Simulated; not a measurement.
# Se2Pd2O6, a composed functional: a self-consistent calculation at fixed positions

Program: an electronic-structure code (development build), plane waves with its own PAW datasets. The cell is disordered. It was generated, and needn't be a real material.

## Input

Lengths are in Å, energies in eV and positions fractional. Keys for the starting density, mixing and convergence are left out.

```yaml
crystal:
  lattice:
    - [5.250227, 0.456466, 0.393236]
    - [0.083315, 5.803951, -0.676946]
    - [-1.221168, -0.035394, 5.611817]
  atoms:
    - { symbol: Se, position: [0.950906, 0.496532, 0.629992] }
    - { symbol: Se, position: [0.688407, 0.788703, 0.279445] }
    - { symbol: Pd, position: [0.726252, 0.257551, 0.136883] }
    - { symbol: Pd, position: [0.194414, 0.555524, 0.156419] }
    - { symbol: O, position: [0.566278, 0.671569, 0.835732] }
    - { symbol: O, position: [0.479925, 0.411004, 0.544623] }
    - { symbol: O, position: [0.388433, 0.932719, 0.573733] }
    - { symbol: O, position: [0.774673, 0.945308, 0.756761] }
    - { symbol: O, position: [0.181985, 0.849604, 0.835819] }
    - { symbol: O, position: [0.324731, 0.241666, 0.798129] }
kpoints:
  mp_grid: { grid: [4, 3, 3], shift: [0.0, 0.5, 0.5] }
magnetization:
  spin_polarized: false
scf:
  occupations: { method: gaussian, width: 0.0868 }
  lower_state_search: "off"
hamiltonian:
  pseudopotentials: { kind: paw }
  xc: { exchange: r2scan, correlation: pbe }
basis:
  ecutwfc: 500
```

## Result

- Free energy: -28303.6439 eV per cell, -2830.3644 eV per atom (its zero depends on the PAW datasets)
- Energy extrapolated to zero smearing: -28303.6213 eV per cell
- Valence electrons: 104
- k-points at the start of the run: 19
- Spin: not polarised

Electrons near each atom are the smooth valence density's integral over a sphere (radii in Å: Se 1.40, Pd 1.40, O 0.95). The spheres may overlap, only waves up to 11 Å⁻¹ are summed, and the values aren't ionic charges.

| Atom | Electrons |
|---|---|
| Se 1 | 14.32 |
| Se 2 | 14.49 |
| Pd 3 | 16.74 |
| Pd 4 | 16.76 |
| O 5 | 5.18 |
| O 6 | 5.21 |
| O 7 | 5.16 |
| O 8 | 5.18 |
| O 9 | 5.18 |
| O 10 | 5.19 |

Long-wave Fourier components of the smooth valence density, as its integral over the cell times exp(-iG·r), in electrons:

| h k l | d, Å | Re | Im |
|---|---|---|---|
| 0 1 0 | 5.783 | -19.7 | 7.96 |
| 0 0 1 | 5.652 | 4.07 | -4.37 |
| 1 0 0 | 5.218 | -3.00 | 11.2 |
| 0 1 -1 | 4.288 | -0.39 | -10.7 |
| 1 0 -1 | 4.108 | -11.0 | -6.27 |
| 1 1 0 | 4.029 | -8.79 | 9.11 |
| 0 1 1 | 3.835 | 2.09 | 0.86 |
| 1 -1 0 | 3.736 | -15.8 | 8.47 |
| 1 0 1 | 3.608 | 11.1 | 2.25 |
| 1 1 -1 | 3.596 | 5.36 | 16.8 |
| 1 -1 -1 | 3.147 | -19.3 | 1.25 |
| 1 -1 1 | 3.087 | 10.1 | 11.2 |
| 1 1 1 | 3.036 | 27.1 | 2.56 |
| 0 2 0 | 2.892 | -1.36 | 8.66 |

This state isn't known to be the ground state.
